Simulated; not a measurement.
# HoSe, r2SCAN: a self-consistent calculation at fixed positions

Program: an electronic-structure code (development build), plane waves with its own PAW datasets. The cell is a known structure type with other elements put in, at an estimated volume. It was generated, and needn't be a real material.

## Input

Lengths are in Å, energies in eV and positions fractional. Keys for the starting density, mixing and convergence are left out.

```yaml
crystal:
  lattice:
    - [0.0, 2.801962, 2.801962]
    - [2.801962, 0.0, 2.801962]
    - [2.801962, 2.801962, 0.0]
  atoms:
    - { symbol: Ho, position: [0.0, 0.0, 0.0] }
    - { symbol: Se, position: [0.5, 0.5, 0.5] }
kpoints:
  mp_grid: { grid: [6, 6, 6], shift: [0.0, 0.0, 0.0] }
magnetization:
  spin_polarized: false
scf:
  occupations: { method: methfessel_paxton, width: 0.0967 }
hamiltonian:
  pseudopotentials: { kind: paw }
  xc: r2scan
basis:
  ecutwfc: 500
```

## Result

- Free energy: -16810.2175 eV per cell, -8405.1087 eV per atom (its zero depends on the PAW datasets)
- Energy extrapolated to zero smearing: -16810.2108 eV per cell
- Valence electrons: 37
- k-points at the start of the run: 112 (the crystal's symmetry wasn't imposed)
- Spin: not polarised

Electrons near each atom are the smooth valence density's integral over a sphere (radii in Å: Ho 1.40, Se 1.40). The spheres may overlap, only waves up to 11 Å⁻¹ are summed, and the values aren't ionic charges.

| Atom | Electrons |
|---|---|
| Ho 1 | 19.06 |
| Se 2 | 15.35 |

Long-wave Fourier components of the smooth valence density, as its integral over the cell times exp(-iG·r), in electrons:

| h k l | d, Å | Re | Im |
|---|---|---|---|
| 0 0 1 | 3.235 | 2.79 | 0.00 |
| 0 1 0 | 3.235 | 2.79 | 0.00 |
| 1 0 0 | 3.235 | 2.79 | 0.00 |
| 1 1 1 | 3.235 | 2.79 | 0.00 |
| 0 1 1 | 2.802 | 23.4 | 0.00 |
| 1 0 1 | 2.802 | 23.4 | 0.00 |
| 1 1 0 | 2.802 | 23.4 | 0.00 |
| 1 2 1 | 1.981 | 17.0 | 0.00 |
| 2 1 1 | 1.981 | 17.0 | 0.00 |
| 0 1 -1 | 1.981 | 17.0 | 0.00 |
| 1 0 -1 | 1.981 | 17.0 | 0.00 |
| 1 1 2 | 1.981 | 17.0 | 0.00 |
| 1 -1 0 | 1.981 | 17.0 | 0.00 |
| 1 2 2 | 1.690 | 1.05 | 0.00 |

This state isn't known to be the ground state.
